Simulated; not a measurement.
# W2Fe2Ba4O12, PBE +U: a self-consistent calculation at fixed positions

Program: an electronic-structure code (development build), plane waves with its own PAW datasets. The cell matches entry 1531103 of the Crystallography Open Database, at 0.971 times its volume per atom.

## Input

Lengths are in Å, energies in eV and positions fractional. Keys for the starting density, mixing and convergence are left out.

```yaml
crystal:
  lattice:
    - [0.0, 0.0, 8.03217068]
    - [5.68896734, 0.0, 0.0]
    - [0.0, 5.68896734, 0.0]
  atoms:
    - { symbol: W, position: [0.0, 0.0, 0.0] }
    - { symbol: W, position: [0.5, 0.5, 0.5] }
    - { symbol: Fe, position: [0.0, 0.5, 0.5] }
    - { symbol: Fe, position: [0.5, 0.0, 0.0] }
    - { symbol: Ba, position: [0.25, 0.0, 0.5] }
    - { symbol: Ba, position: [0.75, 0.5, 0.0] }
    - { symbol: Ba, position: [0.25, 0.5, 0.0] }
    - { symbol: Ba, position: [0.75, 0.0, 0.5] }
    - { symbol: O, position: [0.0, 0.238, 0.24] }
    - { symbol: O, position: [0.5, 0.738, 0.74] }
    - { symbol: O, position: [0.0, 0.76, 0.238] }
    - { symbol: O, position: [0.5, 0.26, 0.738] }
    - { symbol: O, position: [0.0, 0.762, 0.76] }
    - { symbol: O, position: [0.5, 0.262, 0.26] }
    - { symbol: O, position: [0.0, 0.24, 0.762] }
    - { symbol: O, position: [0.5, 0.74, 0.262] }
    - { symbol: O, position: [0.236, 0.0, 0.0] }
    - { symbol: O, position: [0.736, 0.5, 0.5] }
    - { symbol: O, position: [0.264, 0.5, 0.5] }
    - { symbol: O, position: [0.764, 0.0, 0.0] }
kpoints:
  mp_grid: { grid: [3, 3, 3], shift: [0.0, 0.0, 0.0] }
magnetization:
  spin_polarized: true
scf:
  occupations: { method: fermi_dirac }
hamiltonian:
  pseudopotentials: { kind: paw }
  xc: pbe
  hubbard:
    projectors: all-electron-ortho-atomic
    sites:
      - { species: Fe, l: d, u_eff: 1.03 }
      - { species: W, l: d, u_eff: 1.88 }
basis:
  ecutwfc: 420
```

## Result

- Free energy: -60350.0132 eV per cell, -3017.5007 eV per atom (its zero depends on the PAW datasets)
- Energy extrapolated to zero smearing: -60349.9762 eV per cell
- Valence electrons: 172
- k-points at the start of the run: 14 (the crystal's symmetry wasn't imposed)
- Spin: collinear
- Total spin moment of the cell: about 8.0 μB

Electrons near each atom are the smooth valence density's integral over a sphere (radii in Å: W 1.40, Fe 1.40, Ba 1.40, O 0.95). The spheres may overlap, only waves up to 11 Å⁻¹ are summed, and the values aren't ionic charges. The spin moments are the program's own, from other spheres that don't overlap.

| Atom | Electrons | Spin moment, μB |
|---|---|---|
| W 1 | 13.65 | -0.04 |
| W 2 | 13.65 | -0.04 |
| Fe 3 | 15.50 | 3.46 |
| Fe 4 | 15.50 | 3.46 |
| Ba 5 | 7.43 | 0.00 |
| Ba 6 | 7.43 | 0.00 |
| Ba 7 | 7.43 | 0.00 |
| Ba 8 | 7.43 | 0.00 |
| O 9 | 5.76 | 0.07 |
| O 10 | 5.76 | 0.06 |
| O 11 | 5.76 | 0.06 |
| O 12 | 5.76 | 0.07 |
| O 13 | 5.76 | 0.07 |
| O 14 | 5.76 | 0.06 |
| O 15 | 5.76 | 0.06 |
| O 16 | 5.76 | 0.07 |
| O 17 | 5.77 | 0.06 |
| O 18 | 5.77 | 0.06 |
| O 19 | 5.77 | 0.06 |
| O 20 | 5.77 | 0.06 |

Long-wave Fourier components of the smooth valence density, as its integral over the cell times exp(-iG·r), in electrons:

| h k l | d, Å | Re | Im |
|---|---|---|---|
| 1 0 1 | 4.643 | -1.85 | 0.00 |
| 1 0 -1 | 4.643 | -1.85 | 0.00 |
| 1 1 0 | 4.643 | -1.85 | 0.00 |
| 1 -1 0 | 4.643 | -1.85 | 0.00 |
| 0 1 1 | 4.023 | 44.0 | 0.00 |
| 0 1 -1 | 4.023 | 44.0 | 0.00 |
| 2 0 0 | 4.016 | 44.1 | 0.00 |
| 1 1 1 | 3.597 | 0.05 | 0.00 |
| 1 1 -1 | 3.597 | -0.05 | 0.00 |
| 1 -1 1 | 3.597 | -0.05 | 0.00 |
| 1 -1 -1 | 3.597 | 0.05 | 0.00 |
| 0 0 2 | 2.845 | 30.6 | 0.00 |
| 0 2 0 | 2.845 | 30.6 | 0.00 |
| 2 1 1 | 2.842 | 30.7 | 0.00 |

This state isn't known to be the ground state.
